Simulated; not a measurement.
# SrSi, r2SCAN: a self-consistent calculation at fixed positions

Program: an electronic-structure code (development build), plane waves with its own PAW datasets. The system is an isolated atom, molecule or cluster in a periodic box.

## Input

Lengths are in Å, energies in eV and positions fractional. Keys for the starting density, mixing and convergence are left out.

```yaml
crystal:
  lattice:
    - [11.367564, 0.0, 0.0]
    - [0.0, 11.367564, 0.0]
    - [0.0, 0.0, 11.367564]
  atoms:
    - { symbol: Sr, position: [0.5, 0.5, 0.370202488], spin: 1.0 }
    - { symbol: Si, position: [0.5, 0.5, 0.629797512], spin: 1.0 }
kpoints:
  mp_grid: { grid: [1, 1, 1], shift: [0.0, 0.0, 0.0] }
magnetization:
  spin_polarized: true
scf:
  occupations: { method: methfessel_paxton, width: 0.0115 }
hamiltonian:
  pseudopotentials: { kind: paw }
  xc: r2scan
basis:
  ecutwfc: 500
```

## Result

- Free energy: -4189.6777 eV per cell, -2094.8389 eV per atom (its zero depends on the PAW datasets)
- Energy extrapolated to zero smearing: -4189.6777 eV per cell
- Valence electrons: 14
- k-points at the start of the run: 1
- Spin: collinear
- Total spin moment of the cell: about 2.0 μB

Electrons near each atom are the smooth valence density's integral over a sphere (radii in Å: Sr 1.40, Si 1.40). The spheres may overlap, only waves up to 11 Å⁻¹ are summed, and the values aren't ionic charges. The spin moments are the program's own, from other spheres that don't overlap.

| Atom | Electrons | Spin moment, μB |
|---|---|---|
| Sr 1 | 7.93 | 0.06 |
| Si 2 | 2.76 | 1.13 |

Long-wave Fourier components of the smooth valence density, as its integral over the cell times exp(-iG·r), in electrons:

| h k l | d, Å | Re | Im |
|---|---|---|---|
| 0 0 1 | 11.368 | -8.85 | -3.59 |
| 0 1 0 | 11.368 | -12.9 | 0.00 |
| 1 0 0 | 11.368 | -12.9 | 0.00 |
| 0 1 1 | 8.038 | 8.20 | 3.48 |
| 0 1 -1 | 8.038 | 8.20 | -3.48 |
| 1 0 1 | 8.038 | 8.20 | 3.48 |
| 1 0 -1 | 8.038 | 8.20 | -3.48 |
| 1 1 0 | 8.038 | 11.9 | 0.00 |
| 1 -1 0 | 8.038 | 11.9 | 0.00 |
| 1 1 1 | 6.563 | -7.63 | -3.39 |
| 1 1 -1 | 6.563 | -7.63 | 3.39 |
| 1 -1 1 | 6.563 | -7.63 | -3.39 |
| 1 -1 -1 | 6.563 | -7.63 | 3.39 |
| 0 0 2 | 5.684 | -0.45 | 4.30 |

This state isn't known to be the ground state.
